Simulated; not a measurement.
# Li2Mn4Pb8, RPBE: a self-consistent calculation at fixed positions

Program: an electronic-structure code (development build), plane waves with its own PAW datasets. The cell is a known structure type with other elements put in, at an estimated volume. It was generated, and needn't be a real material.

## Input

Lengths are in Å, energies in eV and positions fractional. Keys for the starting density, mixing and convergence are left out.

```yaml
crystal:
  lattice:
    - [0.0, 5.44779493, 5.44779493]
    - [5.44779493, 0.0, 5.44779493]
    - [5.44779493, 5.44779493, 0.0]
  atoms:
    - { symbol: Li, position: [0.0, 0.0, 0.0] }
    - { symbol: Li, position: [0.25, 0.25, 0.25] }
    - { symbol: Mn, position: [0.625, 0.625, 0.625] }
    - { symbol: Mn, position: [0.125, 0.625, 0.625] }
    - { symbol: Mn, position: [0.625, 0.625, 0.125] }
    - { symbol: Mn, position: [0.625, 0.125, 0.625] }
    - { symbol: Pb, position: [0.3859, 0.3859, 0.3859] }
    - { symbol: Pb, position: [0.4077, 0.8641, 0.8641] }
    - { symbol: Pb, position: [0.3859, 0.3859, 0.8423] }
    - { symbol: Pb, position: [0.8641, 0.4077, 0.8641] }
    - { symbol: Pb, position: [0.8423, 0.3859, 0.3859] }
    - { symbol: Pb, position: [0.8641, 0.8641, 0.8641] }
    - { symbol: Pb, position: [0.3859, 0.8423, 0.3859] }
    - { symbol: Pb, position: [0.8641, 0.8641, 0.4077] }
kpoints:
  mp_grid: { grid: [3, 3, 3], shift: [0.0, 0.0, 0.0] }
magnetization:
  spin_polarized: false
scf:
  occupations: { method: fermi_dirac }
  lower_state_search: "off"
hamiltonian:
  pseudopotentials: { kind: paw }
  xc: rpbe
basis:
  ecutwfc: 420
```

## Result

- Free energy: -111385.5935 eV per cell, -7956.1138 eV per atom (its zero depends on the PAW datasets)
- Energy extrapolated to zero smearing: -111385.2033 eV per cell
- Valence electrons: 178
- k-points at the start of the run: 4
- Spin: not polarised

Electrons near each atom are the smooth valence density's integral over a sphere (radii in Å: Li 1.40, Mn 1.40, Pb 1.40). The spheres may overlap, only waves up to 11 Å⁻¹ are summed, and the values aren't ionic charges.

| Atom | Electrons |
|---|---|
| Li 1 | 2.98 |
| Li 2 | 2.98 |
| Mn 3 | 14.71 |
| Mn 4 | 14.71 |
| Mn 5 | 14.71 |
| Mn 6 | 14.71 |
| Pb 7 | 12.20 |
| Pb 8 | 12.20 |
| Pb 9 | 12.20 |
| Pb 10 | 12.20 |
| Pb 11 | 12.20 |
| Pb 12 | 12.20 |
| Pb 13 | 12.20 |
| Pb 14 | 12.20 |

Long-wave Fourier components of the smooth valence density, as its integral over the cell times exp(-iG·r), in electrons:

| h k l | d, Å | Re | Im |
|---|---|---|---|
| 0 0 1 | 6.291 | -23.7 | 23.7 |
| 0 1 0 | 6.291 | -23.7 | 23.7 |
| 1 0 0 | 6.291 | -23.7 | 23.7 |
| 1 1 1 | 6.291 | -23.7 | -23.7 |
| 0 1 -1 | 3.852 | 5.52 | 0.00 |
| 1 0 -1 | 3.852 | 5.52 | 0.00 |
| 1 1 2 | 3.852 | 5.52 | 0.00 |
| 1 2 1 | 3.852 | 5.52 | 0.00 |
| 1 -1 0 | 3.852 | 5.52 | 0.00 |
| 2 1 1 | 3.852 | 5.52 | 0.00 |
| 0 1 2 | 3.285 | 15.9 | 15.9 |
| 0 2 1 | 3.285 | 15.9 | 15.9 |
| 1 0 2 | 3.285 | 15.9 | 15.9 |
| 1 1 -1 | 3.285 | 15.9 | -15.9 |

This state isn't known to be the ground state.
